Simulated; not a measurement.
# Li4Te2, BLYP: a self-consistent calculation at fixed positions

Program: an electronic-structure code (development build), plane waves with its own PAW datasets. The cell is a crystal's, with a point defect. It was generated, and needn't be a real material.

## Input

Lengths are in Å, energies in eV and positions fractional. Keys for the starting density, mixing and convergence are left out.

```yaml
crystal:
  lattice:
    - [-3.335021, 6.397689, 3.28922]
    - [3.303826, -0.078066, 3.414157]
    - [3.27084, 3.189294, -0.04508]
  atoms:
    - { symbol: Li, position: [0.081989, 0.412903, 0.262793] }
    - { symbol: Li, position: [0.616882, 0.832623, 0.236961] }
    - { symbol: Li, position: [0.332488, 0.101145, 0.741231] }
    - { symbol: Te, position: [0.882653, 0.628701, 0.752545] }
    - { symbol: Te, position: [0.9764, 0.963221, 0.068003] }
    - { symbol: Li, position: [0.52723, 0.547266, 0.964487] }
kpoints:
  mp_grid: { grid: [3, 5, 5], shift: [0.0, 0.5, 0.5] }
magnetization:
  spin_polarized: false
scf:
  occupations: { method: fermi_dirac, width: 0.1105 }
  lower_state_search: "off"
hamiltonian:
  pseudopotentials: { kind: paw }
  xc: blyp
basis:
  ecutwfc: 420
```

## Result

- Free energy: -14813.2453 eV per cell, -2468.8742 eV per atom (its zero depends on the PAW datasets)
- Energy extrapolated to zero smearing: -14813.1803 eV per cell
- Valence electrons: 44
- k-points at the start of the run: 38
- Spin: not polarised

Electrons near each atom are the smooth valence density's integral over a sphere (radii in Å: Li 1.40, Te 1.40). The spheres may overlap, only waves up to 11 Å⁻¹ are summed, and the values aren't ionic charges.

| Atom | Electrons |
|---|---|
| Li 1 | 2.70 |
| Li 2 | 2.51 |
| Li 3 | 2.48 |
| Te 4 | 14.29 |
| Te 5 | 14.36 |
| Li 6 | 2.59 |

Long-wave Fourier components of the smooth valence density, as its integral over the cell times exp(-iG·r), in electrons:

| h k l | d, Å | Re | Im |
|---|---|---|---|
| 1 0 0 | 7.568 | 21.4 | 10.5 |
| 0 1 0 | 4.120 | 2.18 | 11.3 |
| 0 1 1 | 3.953 | 2.87 | -7.09 |
| 1 0 1 | 3.918 | 3.30 | 4.29 |
| 1 -1 0 | 3.880 | 12.8 | -10.3 |
| 0 0 1 | 3.827 | 12.4 | 4.98 |
| 2 0 0 | 3.784 | 14.0 | 11.7 |
| 1 1 1 | 3.758 | 12.4 | -10.1 |
| 1 1 0 | 3.404 | -4.47 | 2.27 |
| 1 -1 -1 | 3.295 | -3.95 | 2.70 |
| 2 0 1 | 3.212 | -3.18 | -2.73 |
| 1 0 -1 | 3.067 | 11.0 | 0.35 |
| 2 -1 0 | 3.031 | 10.7 | -4.97 |
| 2 1 1 | 2.981 | 11.9 | -5.78 |

This state isn't known to be the ground state.
